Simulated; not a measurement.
# Bi2N2I2, Hartree-Fock: a self-consistent calculation at fixed positions

Program: an electronic-structure code (development build), plane waves with its own PAW datasets. The cell is a known structure type with other elements put in, at an estimated volume. It was generated, and needn't be a real material.

## Input

Lengths are in Å, energies in eV and positions fractional. Keys for the starting density, mixing and convergence are left out.

```yaml
crystal:
  lattice:
    - [4.037665, 0.0, 0.0]
    - [0.0, 4.037665, 0.0]
    - [0.0, 0.0, 9.249647]
  atoms:
    - { symbol: Bi, position: [0.0, 0.5, 0.132] }
    - { symbol: Bi, position: [0.5, 0.0, 0.868] }
    - { symbol: "N", position: [0.0, 0.0, 0.0] }
    - { symbol: "N", position: [0.5, 0.5, 0.0] }
    - { symbol: I, position: [0.0, 0.5, 0.668] }
    - { symbol: I, position: [0.5, 0.0, 0.332] }
kpoints:
  mp_grid: { grid: [3, 3, 1], shift: [0, 0, 0] }
magnetization:
  spin_polarized: false
scf:
  occupations: { method: fermi_dirac, width: 0.0893 }
hamiltonian:
  pseudopotentials: { kind: paw }
  xc: hf
basis:
  ecutwfc: 420
```

## Result

The hybrid ran on the mesh above. Its free energy and density were then corrected to a 5×5×2 mesh, by adding the change that a PBE run showed between the two meshes.

- Free energy: -40167.9776 eV per cell, -6694.6629 eV per atom (its zero depends on the PAW datasets)
- Valence electrons: 74
- k-points at the start of the run: 3
- Spin: not polarised

Electrons near each atom are the smooth valence density's integral over a sphere (radii in Å: Bi 1.40, N 1.02, I 1.40). The spheres may overlap, only waves up to 11 Å⁻¹ are summed, and the values aren't ionic charges.

| Atom | Electrons |
|---|---|
| Bi 1 | 12.50 |
| Bi 2 | 12.50 |
| N 3 | 4.79 |
| N 4 | 4.79 |
| I 5 | 15.07 |
| I 6 | 15.07 |

Long-wave Fourier components of the smooth valence density, as its integral over the cell times exp(-iG·r), in electrons:

| h k l | d, Å | Re | Im |
|---|---|---|---|
| 0 0 1 | 9.250 | 12.5 | 0.00 |
| 0 0 2 | 4.625 | -6.82 | 0.00 |
| 0 1 1 | 3.700 | 0.00 | -6.80 |
| 0 1 -1 | 3.700 | 0.00 | 6.80 |
| 1 0 1 | 3.700 | 0.00 | 6.80 |
| 1 0 -1 | 3.700 | 0.00 | -6.80 |
| 0 0 3 | 3.083 | 15.0 | 0.00 |
| 0 1 2 | 3.042 | 0.00 | 33.2 |
| 0 1 -2 | 3.042 | 0.00 | -33.2 |
| 1 0 2 | 3.042 | 0.00 | -33.2 |
| 1 0 -2 | 3.042 | 0.00 | 33.2 |
| 1 1 0 | 2.855 | -27.4 | 0.00 |
| 1 -1 0 | 2.855 | -27.4 | 0.00 |
| 1 1 1 | 2.728 | 6.01 | 0.00 |

This state isn't known to be the ground state.
